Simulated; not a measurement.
# O6CaBa2W, a composed functional: a self-consistent calculation at fixed positions

Program: an electronic-structure code (development build), plane waves with its own PAW datasets. The cell is strained, with displaced atoms. It was generated, and needn't be a real material.

## Input

Lengths are in Å, energies in eV and positions fractional. Keys for the starting density, mixing and convergence are left out.

```yaml
crystal:
  lattice:
    - [0.108098, 5.748924, -0.118879]
    - [5.858105, 0.108098, -0.117369]
    - [3.0662, 3.012678, -4.23058]
  atoms:
    - { symbol: O, position: [0.26996, 0.217461, 0.986424] }
    - { symbol: O, position: [0.212999, 0.734821, 0.007712] }
    - { symbol: O, position: [0.732346, 0.784973, 0.974065] }
    - { symbol: O, position: [0.810633, 0.284136, 0.988127] }
    - { symbol: Ca, position: [0.508781, 0.508274, 0.997023] }
    - { symbol: Ba, position: [0.753088, 0.24797, 0.496428] }
    - { symbol: Ba, position: [0.241875, 0.748668, 0.501718] }
    - { symbol: W, position: [0.006306, 0.99467, 0.989115] }
    - { symbol: O, position: [0.219696, 0.217792, 0.564791] }
    - { symbol: O, position: [0.781603, 0.770248, 0.436249] }
kpoints:
  mp_grid: { grid: [2, 2, 3], shift: [0, 0, 0] }
magnetization:
  spin_polarized: false
scf:
  occupations: { method: fermi_dirac }
hamiltonian:
  pseudopotentials: { kind: paw }
  xc:
    exchange: hjs_pbesol
    correlation: pbesol
    exx: { coeff: 0.261, omega: 0.284 }
basis:
  ecutwfc: 420
```

## Result

The hybrid ran on the mesh above. Its free energy and density were then corrected to a 4×4×5 mesh, by adding the change that a PBEsol run showed between the two meshes.

- Free energy: -27265.4351 eV per cell, -2726.5435 eV per atom (its zero depends on the PAW datasets)
- Valence electrons: 80
- k-points at the start of the run: 8
- Spin: not polarised

Electrons near each atom are the smooth valence density's integral over a sphere (radii in Å: O 0.95, Ca 1.40, Ba 1.40, W 1.40). The spheres may overlap, only waves up to 11 Å⁻¹ are summed, and the values aren't ionic charges.

| Atom | Electrons |
|---|---|
| O 1 | 5.72 |
| O 2 | 5.81 |
| O 3 | 5.75 |
| O 4 | 5.77 |
| Ca 5 | 9.14 |
| Ba 6 | 7.40 |
| Ba 7 | 7.39 |
| W 8 | 13.71 |
| O 9 | 5.90 |
| O 10 | 5.82 |

Long-wave Fourier components of the smooth valence density, as the integral over the cell of the density times exp(-iG·r), in electrons:

| h k l | d, Å | Re | Im |
|---|---|---|---|
| 0 1 1 | 4.857 | 5.79 | 1.56 |
| 1 0 1 | 4.798 | 5.58 | 0.16 |
| 0 1 0 | 4.680 | 4.95 | 0.86 |
| 1 0 0 | 4.620 | 7.01 | -0.15 |
| 1 1 1 | 4.175 | 15.2 | -2.44 |
| 0 0 1 | 4.107 | 17.0 | 2.19 |
| 1 -1 0 | 4.027 | 15.6 | -1.04 |
| 1 1 2 | 3.015 | 11.1 | -2.51 |
| 0 2 1 | 2.926 | 10.9 | 1.30 |
| 1 -1 1 | 2.877 | 9.71 | 1.54 |
| 1 -1 -1 | 2.874 | 10.2 | -1.60 |
| 2 0 1 | 2.871 | 11.4 | -0.36 |
| 1 1 0 | 2.848 | 9.09 | -1.68 |
| 1 2 2 | 2.559 | -2.42 | 1.91 |

This state isn't known to be the ground state.
